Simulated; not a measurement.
# O12Ti4B4, a composed functional: a self-consistent calculation at fixed positions

Program: an electronic-structure code (development build), plane waves with its own PAW datasets. The cell is disordered. It was generated, and needn't be a real material.

## Input

Lengths are in Å, energies in eV and positions fractional. Keys for the starting density, mixing and convergence are left out.

```yaml
crystal:
  lattice:
    - [5.196378, -0.60275, 1.210933]
    - [-0.936421, 6.950362, 0.370994]
    - [0.25771, -1.960203, 5.616307]
  atoms:
    - { symbol: O, position: [0.105774, 0.245959, 0.307654] }
    - { symbol: O, position: [0.070758, 0.540482, 0.8711] }
    - { symbol: O, position: [0.462541, 0.307383, 0.721171] }
    - { symbol: O, position: [0.102455, 0.542646, 0.502254] }
    - { symbol: O, position: [0.390796, 0.413517, 0.033856] }
    - { symbol: O, position: [0.72531, 0.963762, 0.606006] }
    - { symbol: O, position: [0.95761, 0.00233, 0.338113] }
    - { symbol: O, position: [0.991625, 0.212708, 0.898628] }
    - { symbol: O, position: [0.200754, 0.800813, 0.605729] }
    - { symbol: O, position: [0.718742, 0.18386, 0.508783] }
    - { symbol: O, position: [0.821578, 0.40628, 0.400614] }
    - { symbol: O, position: [0.820962, 0.749038, 0.33139] }
    - { symbol: Ti, position: [0.504959, 0.624053, 0.637068] }
    - { symbol: Ti, position: [0.279743, 0.743806, 0.181443] }
    - { symbol: Ti, position: [0.865769, 0.830077, 0.96168] }
    - { symbol: Ti, position: [0.54591, 0.168459, 0.142365] }
    - { symbol: B, position: [0.390299, 0.041615, 0.747142] }
    - { symbol: B, position: [0.087119, 0.02715, 0.603631] }
    - { symbol: B, position: [0.161719, 0.317861, 0.620579] }
    - { symbol: B, position: [0.785167, 0.346224, 0.803652] }
kpoints:
  mp_grid: { grid: [4, 3, 3], shift: [0.0, 0.5, 0.0] }
magnetization:
  spin_polarized: false
scf:
  occupations: { method: fermi_dirac }
  lower_state_search: "off"
hamiltonian:
  pseudopotentials: { kind: paw }
  xc:
    exchange: { pbe: { weight: 1.0, kappa: 1.153, mu: 0.2534 } }
    correlation: lyp
basis:
  ecutwfc: 420
```

## Result

- Free energy: -17510.9737 eV per cell, -875.5487 eV per atom (its zero depends on the PAW datasets)
- Energy extrapolated to zero smearing: -17510.7591 eV per cell
- Valence electrons: 132
- k-points at the start of the run: 19
- Spin: not polarised

Electrons near each atom are the smooth valence density's integral over a sphere (radii in Å: O 0.95, Ti 1.40, B 1.15). The spheres may overlap, only waves up to 11 Å⁻¹ are summed, and the values aren't ionic charges.

| Atom | Electrons |
|---|---|
| O 1 | 5.48 |
| O 2 | 5.60 |
| O 3 | 5.58 |
| O 4 | 5.50 |
| O 5 | 5.44 |
| O 6 | 5.60 |
| O 7 | 5.55 |
| O 8 | 5.55 |
| O 9 | 5.63 |
| O 10 | 5.53 |
| O 11 | 5.46 |
| O 12 | 5.54 |
| Ti 13 | 10.63 |
| Ti 14 | 10.53 |
| Ti 15 | 10.58 |
| Ti 16 | 10.54 |
| B 17 | 2.54 |
| B 18 | 2.74 |
| B 19 | 2.71 |
| B 20 | 2.51 |

Long-wave Fourier components of the smooth valence density, as its integral over the cell times exp(-iG·r), in electrons:

| h k l | d, Å | Re | Im |
|---|---|---|---|
| 0 1 0 | 6.653 | -1.13 | 0.20 |
| 0 0 1 | 5.541 | -7.63 | 1.07 |
| 1 0 0 | 5.071 | 6.34 | 1.72 |
| 0 1 -1 | 4.844 | 2.56 | 6.06 |
| 1 -1 0 | 4.383 | -1.19 | 6.74 |
| 1 0 1 | 4.298 | -2.83 | -10.1 |
| 1 -1 1 | 4.273 | 0.59 | -0.63 |
| 0 1 1 | 3.843 | 0.81 | -7.94 |
| 1 1 0 | 3.755 | 10.0 | 18.9 |
| 1 0 -1 | 3.356 | -2.51 | -0.41 |
| 0 2 0 | 3.326 | -17.6 | -1.73 |
| 0 2 -1 | 3.196 | -7.20 | -4.05 |
| 1 1 1 | 3.183 | -6.03 | 10.7 |
| 1 -2 1 | 3.153 | -1.92 | -3.13 |

This state isn't known to be the ground state.
